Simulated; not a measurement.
# Nd2Cr2As2O2, PBE: a self-consistent calculation at fixed positions

Program: an electronic-structure code (development build), plane waves with its own PAW datasets. The cell matches entry 4336804 of the Crystallography Open Database, at 0.974 times its volume per atom.

## Input

Lengths are in Å, energies in eV and positions fractional. Keys for the starting density, mixing and convergence are left out.

```yaml
crystal:
  lattice:
    - [3.934973, 0.0, 0.0]
    - [0.0, 3.934973, 0.0]
    - [0.0, 0.0, 8.797689]
  atoms:
    - { symbol: Nd, position: [0.25, 0.25, 0.1346] }
    - { symbol: Nd, position: [0.75, 0.75, 0.8654] }
    - { symbol: Cr, position: [0.75, 0.25, 0.5] }
    - { symbol: Cr, position: [0.25, 0.75, 0.5] }
    - { symbol: As, position: [0.25, 0.25, 0.6688] }
    - { symbol: As, position: [0.75, 0.75, 0.3312] }
    - { symbol: O, position: [0.75, 0.25, 0.0] }
    - { symbol: O, position: [0.25, 0.75, 0.0] }
kpoints:
  mp_grid: { grid: [5, 5, 2], shift: [0.0, 0.0, 0.0] }
magnetization:
  spin_polarized: false
scf:
  occupations: { method: fermi_dirac }
  lower_state_search: "off"
hamiltonian:
  pseudopotentials: { kind: paw }
  xc: pbe
basis:
  ecutwfc: 420
```

## Result

- Free energy: -32270.0754 eV per cell, -4033.7594 eV per atom (its zero depends on the PAW datasets)
- Energy extrapolated to zero smearing: -32269.4628 eV per cell
- Valence electrons: 98
- k-points at the start of the run: 12
- Spin: not polarised

Electrons near each atom are the smooth valence density's integral over a sphere (radii in Å: Nd 1.40, Cr 1.40, As 1.40, O 0.95). The spheres may overlap, only waves up to 11 Å⁻¹ are summed, and the values aren't ionic charges.

| Atom | Electrons |
|---|---|
| Nd 1 | 11.64 |
| Nd 2 | 11.64 |
| Cr 3 | 13.49 |
| Cr 4 | 13.49 |
| As 5 | 14.34 |
| As 6 | 14.34 |
| O 7 | 5.72 |
| O 8 | 5.72 |

Long-wave Fourier components of the smooth valence density, as its integral over the cell times exp(-iG·r), in electrons:

| h k l | d, Å | Re | Im |
|---|---|---|---|
| 0 0 1 | 8.798 | -12.1 | 0.00 |
| 0 0 2 | 4.399 | 18.4 | 0.00 |
| 0 1 1 | 3.592 | 7.58 | 0.00 |
| 0 1 -1 | 3.592 | -7.58 | 0.00 |
| 1 0 1 | 3.592 | 7.58 | 0.00 |
| 1 0 -1 | 3.592 | -7.58 | 0.00 |
| 0 1 2 | 2.933 | -29.5 | 0.00 |
| 0 1 -2 | 2.933 | 29.5 | 0.00 |
| 1 0 2 | 2.933 | -29.5 | 0.00 |
| 1 0 -2 | 2.933 | 29.5 | 0.00 |
| 0 0 3 | 2.933 | -0.18 | 0.00 |
| 1 1 0 | 2.782 | -4.65 | 0.00 |
| 1 -1 0 | 2.782 | 4.65 | 0.00 |
| 1 1 1 | 2.653 | -7.15 | 0.00 |

This state isn't known to be the ground state.
